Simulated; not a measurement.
# AgPbLi2, PBE: a self-consistent calculation at fixed positions

Program: an electronic-structure code (development build), plane waves with its own PAW datasets. The cell is a known structure type with other elements put in, then strained and with its atoms displaced. It was generated, and needn't be a real material.

## Input

Lengths are in Å, energies in eV and positions fractional. Keys for the starting density, mixing and convergence are left out.

```yaml
crystal:
  lattice:
    - [-0.06847, 3.297633, 3.273833]
    - [3.101285, -0.003597, 3.208959]
    - [3.278391, 3.409866, -0.180703]
  atoms:
    - { symbol: Ag, position: [0.704602, 0.703088, 0.801174] }
    - { symbol: Pb, position: [0.992555, 0.993086, 0.983999] }
    - { symbol: Li, position: [0.478571, 0.480908, 0.515567] }
    - { symbol: Li, position: [0.274509, 0.312226, 0.276703] }
kpoints:
  mp_grid: { grid: [5, 5, 5], shift: [0.0, 0.0, 0.5] }
magnetization:
  spin_polarized: false
scf:
  occupations: { method: fermi_dirac }
  lower_state_search: "off"
hamiltonian:
  pseudopotentials: { kind: paw }
  xc: pbe
basis:
  ecutwfc: 420
```

## Result

- Free energy: -19906.8666 eV per cell, -4976.7166 eV per atom (its zero depends on the PAW datasets)
- Energy extrapolated to zero smearing: -19906.8507 eV per cell
- Valence electrons: 39
- k-points at the start of the run: 63
- Spin: not polarised

Electrons near each atom are the smooth valence density's integral over a sphere (radii in Å: Ag 1.40, Pb 1.40, Li 1.40). The spheres may overlap, only waves up to 11 Å⁻¹ are summed, and the values aren't ionic charges.

| Atom | Electrons |
|---|---|
| Ag 1 | 18.20 |
| Pb 2 | 12.21 |
| Li 3 | 2.67 |
| Li 4 | 2.82 |

Long-wave Fourier components of the smooth valence density, as the integral over the cell of the density times exp(-iG·r), in electrons:

| h k l | d, Å | Re | Im |
|---|---|---|---|
| 0 0 1 | 3.995 | 11.8 | 13.2 |
| 1 0 0 | 3.821 | 2.76 | 12.1 |
| 0 1 0 | 3.715 | 2.03 | 12.0 |
| 1 1 1 | 3.713 | 12.0 | -11.0 |
| 1 0 1 | 3.353 | -5.23 | 2.40 |
| 1 1 0 | 3.323 | -2.83 | -5.14 |
| 0 1 1 | 3.216 | -5.00 | 2.57 |
| 1 0 -1 | 2.402 | 17.3 | 6.00 |
| 0 1 -1 | 2.400 | 17.2 | 5.67 |
| 1 1 2 | 2.358 | 18.1 | -0.21 |
| 2 1 1 | 2.322 | 16.3 | 5.67 |
| 1 -1 0 | 2.286 | 18.1 | 0.31 |
| 1 2 1 | 2.230 | 15.2 | 5.22 |
| 1 1 -1 | 2.068 | -4.33 | 3.44 |

This state isn't known to be the ground state.
